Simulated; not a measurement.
# WSr2O6CoP2Fe2Se6, PBE: a self-consistent calculation at fixed positions

Program: an electronic-structure code (development build), plane waves with its own PAW datasets. The cell is a stack of two films. It was generated, and needn't be a real material.

## Input

Lengths are in Å, energies in eV and positions fractional. Keys for the starting density, mixing and convergence are left out.

```yaml
crystal:
  lattice:
    - [5.891135, 0.079255, 0.042075]
    - [-2.87693, 5.072995, -0.018917]
    - [0.085418, 0.004971, 11.968196]
  atoms:
    - { symbol: W, position: [0.673719, 0.589487, 0.040356] }
    - { symbol: Sr, position: [0.343953, 0.916152, 0.12419] }
    - { symbol: Sr, position: [0.689771, 0.596874, 0.293612] }
    - { symbol: O, position: [0.688069, 0.09627, 0.296507] }
    - { symbol: O, position: [0.854226, 0.925487, 0.124235] }
    - { symbol: O, position: [0.356741, 0.43311, 0.129527] }
    - { symbol: O, position: [0.183329, 0.593002, 0.297738] }
    - { symbol: O, position: [0.841481, 0.412422, 0.122193] }
    - { symbol: O, position: [0.189426, 0.100293, 0.294846] }
    - { symbol: Co, position: [0.017005, 0.261101, 0.207423] }
    - { symbol: P, position: [0.167881, 0.485059, 0.797494] }
    - { symbol: Fe, position: [0.504212, 0.157586, 0.689896] }
    - { symbol: Fe, position: [0.828848, 0.818445, 0.689473] }
    - { symbol: Se, position: [0.152335, 0.126866, 0.838587] }
    - { symbol: Se, position: [0.527438, 0.839617, 0.841956] }
    - { symbol: Se, position: [0.814029, 0.489156, 0.841467] }
    - { symbol: P, position: [0.169507, 0.493796, 0.587226] }
    - { symbol: Se, position: [0.157331, 0.811108, 0.534092] }
    - { symbol: Se, position: [0.832476, 0.143811, 0.53331] }
    - { symbol: Se, position: [0.512816, 0.497542, 0.53287] }
kpoints:
  mp_grid: { grid: [4, 4, 2], shift: [0.0, 0.0, 0.5] }
magnetization:
  spin_polarized: false
scf:
  occupations: { method: fermi_dirac }
  lower_state_search: "off"
hamiltonian:
  pseudopotentials: { kind: paw }
  xc: pbe
basis:
  ecutwfc: 420
```

## Result

- Free energy: -69286.2597 eV per cell, -3464.3130 eV per atom (its zero depends on the PAW datasets)
- Energy extrapolated to zero smearing: -69285.9452 eV per cell
- Valence electrons: 225
- k-points at the start of the run: 16
- Spin: not polarised

Electrons near each atom are the smooth valence density's integral over a sphere (radii in Å: W 1.40, Sr 1.40, O 0.95, Co 1.39, P 1.39, Fe 1.40, Se 1.40). The spheres may overlap, only waves up to 11 Å⁻¹ are summed, and the values aren't ionic charges.

| Atom | Electrons |
|---|---|
| W 1 | 12.54 |
| Sr 2 | 7.99 |
| Sr 3 | 8.02 |
| O 4 | 5.43 |
| O 5 | 5.61 |
| O 6 | 5.64 |
| O 7 | 5.43 |
| O 8 | 5.61 |
| O 9 | 5.43 |
| Co 10 | 17.13 |
| P 11 | 5.15 |
| Fe 12 | 15.27 |
| Fe 13 | 15.40 |
| Se 14 | 15.19 |
| Se 15 | 15.12 |
| Se 16 | 15.25 |
| P 17 | 5.47 |
| Se 18 | 15.23 |
| Se 19 | 15.03 |
| Se 20 | 15.19 |

Long-wave Fourier components of the smooth valence density, as its integral over the cell times exp(-iG·r), in electrons:

| h k l | d, Å | Re | Im |
|---|---|---|---|
| 0 0 1 | 11.967 | -5.95 | 20.2 |
| 0 0 2 | 5.984 | -25.7 | -24.3 |
| 1 0 0 | 5.163 | 4.77 | 20.3 |
| 0 1 0 | 5.111 | -0.25 | -4.34 |
| 1 -1 0 | 5.045 | 15.4 | 0.10 |
| 1 0 1 | 4.763 | -9.88 | -10.8 |
| 1 0 -1 | 4.719 | 9.17 | 21.2 |
| 0 1 1 | 4.701 | -21.9 | 14.5 |
| 0 1 -1 | 4.699 | 4.22 | -13.5 |
| 1 -1 1 | 4.668 | 26.6 | 2.86 |
| 1 -1 -1 | 4.629 | -14.0 | -1.87 |
| 0 0 3 | 3.989 | -48.0 | 20.0 |
| 1 0 2 | 3.934 | -3.50 | -0.33 |
| 0 1 2 | 3.887 | -18.3 | 14.6 |

This state isn't known to be the ground state.
